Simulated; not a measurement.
# Ni4CeCd, PBE +U with spin-orbit coupling: a self-consistent calculation at fixed positions

Program: an electronic-structure code (development build), plane waves with its own PAW datasets. The cell is strained, with displaced atoms. It was generated, and needn't be a real material.

## Input

Lengths are in Å, energies in eV and positions fractional. Keys for the starting density, mixing and convergence are left out.

```yaml
crystal:
  lattice:
    - [0.034756, 3.511797, 3.665579]
    - [3.620282, 0.037942, 3.662392]
    - [3.645629, 3.533957, 0.012595]
  atoms:
    - { symbol: Ni, position: [0.644963, 0.617566, 0.618771] }
    - { symbol: Ni, position: [0.162875, 0.527658, 0.646723] }
    - { symbol: Ni, position: [0.624946, 0.611041, 0.144665] }
    - { symbol: Ni, position: [0.661442, 0.14964, 0.559044] }
    - { symbol: Ce, position: [0.308151, 0.241165, 0.257806] }
    - { symbol: Cd, position: [0.050166, 0.994756, 0.994081] }
kpoints:
  mp_grid: { grid: [5, 5, 4], shift: [0.5, 0.5, 0.0] }
magnetization:
  noncollinear: true
  spin_orbit: true
scf:
  occupations: { method: methfessel_paxton, width: 0.0103 }
hamiltonian:
  pseudopotentials: { kind: paw_fr }
  xc: pbe
  hubbard:
    projectors: all-electron-ortho-atomic
    sites: [{ species: Ni, l: d, u_eff: 2.46 }]
basis:
  ecutwfc: 420
```

## Result

- Free energy: -38195.1196 eV per cell, -6365.8533 eV per atom (its zero depends on the PAW datasets)
- Energy extrapolated to zero smearing: -38195.1196 eV per cell
- Valence electrons: 104
- k-points at the start of the run: 51
- Spin: spinor wavefunctions, with every site's spin moment under 0.01 μB

Electrons near each atom are the smooth valence density's integral over a sphere (radii in Å: Ni 1.38, Ce 1.40, Cd 1.40). The spheres may overlap, only waves up to 11 Å⁻¹ are summed, and the values aren't ionic charges.

| Atom | Electrons |
|---|---|
| Ni 1 | 17.72 |
| Ni 2 | 17.82 |
| Ni 3 | 17.79 |
| Ni 4 | 17.87 |
| Ce 5 | 9.50 |
| Cd 6 | 18.89 |

Eigenvalues of the Hubbard occupation matrices (spin and orbital together):

- Ni 1 3d: 0.87 0.87 0.87 0.87 0.90 0.90 0.92 0.92 0.93 0.93
- Ni 2 3d: 0.87 0.87 0.88 0.88 0.90 0.90 0.92 0.92 0.93 0.93
- Ni 3 3d: 0.86 0.86 0.88 0.88 0.90 0.90 0.92 0.92 0.93 0.93
- Ni 4 3d: 0.86 0.86 0.87 0.87 0.90 0.90 0.92 0.92 0.93 0.93

Long-wave Fourier components of the smooth valence density, as its integral over the cell times exp(-iG·r), in electrons:

| h k l | d, Å | Re | Im |
|---|---|---|---|
| 1 1 1 | 4.179 | -0.56 | -21.8 |
| 0 0 1 | 4.160 | -10.0 | 9.79 |
| 1 0 0 | 4.125 | -7.86 | 11.6 |
| 0 1 0 | 4.120 | -13.0 | 4.06 |
| 1 1 0 | 3.658 | 8.98 | -4.34 |
| 0 1 1 | 3.615 | 13.8 | 2.22 |
| 1 0 1 | 3.503 | 17.6 | -2.53 |
| 1 2 1 | 2.575 | 10.6 | 8.04 |
| 1 0 -1 | 2.568 | 11.8 | -15.0 |
| 1 1 2 | 2.537 | 13.3 | 4.89 |
| 2 1 1 | 2.536 | 12.3 | -9.22 |
| 0 1 -1 | 2.525 | 13.8 | 12.9 |
| 1 -1 0 | 2.495 | 17.8 | 1.74 |
| 2 2 1 | 2.202 | 22.0 | -20.4 |

This state isn't known to be the ground state. An open f shell has many self-consistent states, and a run often ends in a higher one.
